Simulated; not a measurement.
# I4Y2, PBE: a self-consistent calculation at fixed positions

Program: an electronic-structure code (development build), plane waves with its own PAW datasets. The system is an isolated atom, molecule or cluster in a periodic box.

## Input

Lengths are in Å, energies in eV and positions fractional. Keys for the starting density, mixing and convergence are left out.

```yaml
crystal:
  lattice:
    - [15.517833, 0.0, 0.0]
    - [0.0, 15.517833, 0.0]
    - [0.0, 0.0, 15.517833]
  atoms:
    - { symbol: I, position: [0.271150484, 0.358992287, 0.5] }
    - { symbol: I, position: [0.352561232, 0.50089333, 0.721192759] }
    - { symbol: "Y", position: [0.426280616, 0.363432903, 0.611121474] }
    - { symbol: I, position: [0.507691364, 0.231306423, 0.5] }
    - { symbol: I, position: [0.5, 0.5, 0.5] }
    - { symbol: "Y", position: [0.426280616, 0.637460426, 0.610071285] }
kpoints:
  mp_grid: { grid: [1, 1, 1], shift: [0.0, 0.0, 0.0] }
magnetization:
  spin_polarized: true
scf:
  occupations: { method: cold, width: 0.0145 }
hamiltonian:
  pseudopotentials: { kind: paw }
  xc: pbe
total_charge: -1
basis:
  ecutwfc: 420
```

## Result

- Free energy: -37754.1168 eV per cell, -6292.3528 eV per atom (its zero depends on the PAW datasets)
- Energy extrapolated to zero smearing: -37754.1168 eV per cell
- Valence electrons: 91
- k-points at the start of the run: 1
- Spin: collinear
- Total spin moment of the cell: about 1.0 μB

Electrons near each atom are the smooth valence density's integral over a sphere (radii in Å: I 1.40, Y 1.40). The spheres may overlap, only waves up to 11 Å⁻¹ are summed, and the values aren't ionic charges. The spin moments are the program's own, from other spheres that don't overlap.

| Atom | Electrons | Spin moment, μB |
|---|---|---|
| I 1 | 15.11 | 0.00 |
| I 2 | 15.15 | 0.01 |
| Y 3 | 8.82 | 0.21 |
| I 4 | 15.11 | 0.00 |
| I 5 | 15.15 | 0.00 |
| Y 6 | 8.75 | 0.19 |

Long-wave Fourier components of the smooth valence density, as its integral over the cell times exp(-iG·r), in electrons:

| h k l | d, Å | Re | Im |
|---|---|---|---|
| 0 0 1 | 15.518 | -69.8 | 30.0 |
| 0 1 0 | 15.518 | -55.8 | -29.4 |
| 1 0 0 | 15.518 | -64.8 | -38.8 |
| 0 1 1 | 10.973 | 37.5 | 4.38 |
| 0 1 -1 | 10.973 | 38.1 | 53.4 |
| 1 0 1 | 10.973 | 69.3 | 3.58 |
| 1 0 -1 | 10.973 | 32.0 | 46.1 |
| 1 1 0 | 10.973 | 25.6 | 47.1 |
| 1 -1 0 | 10.973 | 49.0 | 11.7 |
| 1 1 1 | 8.959 | -30.3 | -17.5 |
| 1 1 -1 | 8.959 | 1.64 | -51.0 |
| 1 -1 1 | 8.959 | -53.6 | 17.2 |
| 1 -1 -1 | 8.959 | -20.8 | -16.0 |
| 0 0 2 | 7.759 | 35.9 | -24.0 |

This state isn't known to be the ground state.
